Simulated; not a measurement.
# F12Sb2Mn, PBE +U: a self-consistent calculation at fixed positions

Program: an electronic-structure code (development build), plane waves with its own PAW datasets. The cell matches entry 1535152 of the Crystallography Open Database, at 0.982 times its volume per atom.

## Input

Lengths are in Å, energies in eV and positions fractional. Keys for the starting density, mixing and convergence are left out.

```yaml
crystal:
  lattice:
    - [5.14108926, 0.0, 0.0]
    - [2.54302544, 4.89343644, 0.0]
    - [0.12786633, 2.67893187, 8.40990969]
  atoms:
    - { symbol: F, position: [0.958, 0.2364, 0.5706] }
    - { symbol: F, position: [0.042, 0.7636, 0.4294] }
    - { symbol: F, position: [0.975, 0.2397, 0.8626] }
    - { symbol: F, position: [0.025, 0.7603, 0.1374] }
    - { symbol: Sb, position: [0.23136, 0.99248, 0.76257] }
    - { symbol: Sb, position: [0.76864, 0.00752, 0.23743] }
    - { symbol: F, position: [0.519, 0.7717, 0.9325] }
    - { symbol: F, position: [0.481, 0.2283, 0.0675] }
    - { symbol: Mn, position: [0.5, 0.5, 0.5] }
    - { symbol: F, position: [0.4715, 0.7789, 0.631] }
    - { symbol: F, position: [0.5285, 0.2211, 0.369] }
    - { symbol: F, position: [0.05, 0.7649, 0.7903] }
    - { symbol: F, position: [0.95, 0.2351, 0.2097] }
    - { symbol: F, position: [0.4104, 0.232, 0.6904] }
    - { symbol: F, position: [0.5896, 0.768, 0.3096] }
kpoints:
  mp_grid: { grid: [4, 4, 2], shift: [0.0, 0.0, 0.0] }
magnetization:
  spin_polarized: true
scf:
  occupations: { method: fermi_dirac }
hamiltonian:
  pseudopotentials: { kind: paw }
  xc: pbe
  hubbard:
    projectors: all-electron-ortho-atomic
    sites: [{ species: Mn, l: d, u_eff: 1.24 }]
basis:
  ecutwfc: 420
```

## Result

- Free energy: -26568.2302 eV per cell, -1771.2153 eV per atom (its zero depends on the PAW datasets)
- Energy extrapolated to zero smearing: -26568.2302 eV per cell
- Valence electrons: 129
- k-points at the start of the run: 20
- Spin: collinear
- Total spin moment of the cell: about 5.0 μB

Electrons near each atom are the smooth valence density's integral over a sphere (radii in Å: F 0.96, Sb 1.40, Mn 1.40). The spheres may overlap, only waves up to 11 Å⁻¹ are summed, and the values aren't ionic charges. The spin moments are the program's own, from other spheres that don't overlap.

| Atom | Electrons | Spin moment, μB |
|---|---|---|
| F 1 | 6.77 | 0.03 |
| F 2 | 6.77 | 0.03 |
| F 3 | 6.76 | 0.00 |
| F 4 | 6.76 | 0.00 |
| Sb 5 | 14.64 | 0.00 |
| Sb 6 | 14.64 | 0.00 |
| F 7 | 6.76 | 0.00 |
| F 8 | 6.76 | 0.00 |
| Mn 9 | 14.02 | 4.21 |
| F 10 | 6.78 | 0.02 |
| F 11 | 6.78 | 0.02 |
| F 12 | 6.75 | 0.00 |
| F 13 | 6.75 | 0.00 |
| F 14 | 6.78 | 0.03 |
| F 15 | 6.78 | 0.03 |

Eigenvalues of the Hubbard occupation matrices (spin up; spin down):

- Mn 9 3d: 0.99 0.99 1.00 1.00 1.00; 0.02 0.02 0.03 0.07 0.08

Long-wave Fourier components of the smooth valence density, as the integral over the cell of the density times exp(-iG·r), in electrons:

| h k l | d, Å | Re | Im |
|---|---|---|---|
| 0 0 1 | 8.410 | -13.5 | 0.00 |
| 0 1 1 | 4.732 | 12.5 | 0.00 |
| 0 1 0 | 4.663 | 18.6 | 0.00 |
| 1 0 0 | 4.522 | -8.44 | 0.00 |
| 1 1 0 | 4.482 | 16.7 | 0.00 |
| 1 1 1 | 4.249 | 16.8 | 0.00 |
| 1 0 -1 | 4.222 | -16.0 | 0.00 |
| 0 0 2 | 4.205 | -15.9 | 0.00 |
| 1 0 1 | 3.780 | 40.2 | 0.00 |
| 0 1 2 | 3.737 | -40.2 | 0.00 |
| 1 1 -1 | 3.715 | -39.4 | 0.00 |
| 0 1 -1 | 3.636 | 12.9 | 0.00 |
| 1 1 2 | 3.347 | 12.7 | 0.00 |
| 1 0 -2 | 3.305 | -14.8 | 0.00 |

This state isn't known to be the ground state.
